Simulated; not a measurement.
# Ni2LaAs2, PBEsol: a self-consistent calculation at fixed positions

Program: an electronic-structure code (development build), plane waves with its own PAW datasets. The cell is a known structure type with other elements put in, at an estimated volume. It was generated, and needn't be a real material.

## Input

Lengths are in Å, energies in eV and positions fractional. Keys for the starting density, mixing and convergence are left out.

```yaml
crystal:
  lattice:
    - [0.0, 4.219362, 0.0]
    - [4.219362, 0.0, 0.0]
    - [2.109681, 2.109681, -4.986518]
  atoms:
    - { symbol: Ni, position: [0.75, 0.25, 0.5] }
    - { symbol: Ni, position: [0.25, 0.75, 0.5] }
    - { symbol: La, position: [0.0, 0.0, 0.0] }
    - { symbol: As, position: [0.375, 0.375, 0.25] }
    - { symbol: As, position: [0.625, 0.625, 0.75] }
kpoints:
  mp_grid: { grid: [5, 5, 4], shift: [0.0, 0.0, 0.0] }
magnetization:
  spin_polarized: false
scf:
  occupations: { method: cold, width: 0.0143 }
  lower_state_search: "off"
hamiltonian:
  pseudopotentials: { kind: paw }
  xc: pbesol
basis:
  ecutwfc: 420
```

## Result

- Free energy: -27401.3629 eV per cell, -5480.2726 eV per atom (its zero depends on the PAW datasets)
- Energy extrapolated to zero smearing: -27401.3629 eV per cell
- Valence electrons: 77
- k-points at the start of the run: 33
- Spin: not polarised

Electrons near each atom are the smooth valence density's integral over a sphere (radii in Å: Ni 1.38, La 1.40, As 1.40). The spheres may overlap, only waves up to 11 Å⁻¹ are summed, and the values aren't ionic charges.

| Atom | Electrons |
|---|---|
| Ni 1 | 17.74 |
| Ni 2 | 17.74 |
| La 3 | 8.23 |
| As 4 | 14.37 |
| As 5 | 14.37 |

Long-wave Fourier components of the smooth valence density, as its integral over the cell times exp(-iG·r), in electrons:

| h k l | d, Å | Re | Im |
|---|---|---|---|
| 0 0 1 | 4.987 | -25.0 | 0.00 |
| 0 1 0 | 3.886 | -10.6 | 0.00 |
| 1 0 0 | 3.886 | -10.6 | 0.00 |
| 0 1 1 | 3.886 | -10.6 | 0.00 |
| 1 0 1 | 3.886 | -10.6 | 0.00 |
| 1 1 1 | 2.983 | -3.31 | 0.00 |
| 1 -1 0 | 2.983 | -3.32 | 0.00 |
| 0 1 2 | 2.611 | 15.9 | 0.00 |
| 0 1 -1 | 2.611 | 15.9 | 0.00 |
| 1 0 2 | 2.611 | 15.9 | 0.00 |
| 1 0 -1 | 2.611 | 15.9 | 0.00 |
| 1 1 0 | 2.560 | 27.9 | 0.00 |
| 1 1 2 | 2.560 | 27.9 | 0.00 |
| 1 -1 1 | 2.560 | 27.9 | 0.00 |

This state isn't known to be the ground state.
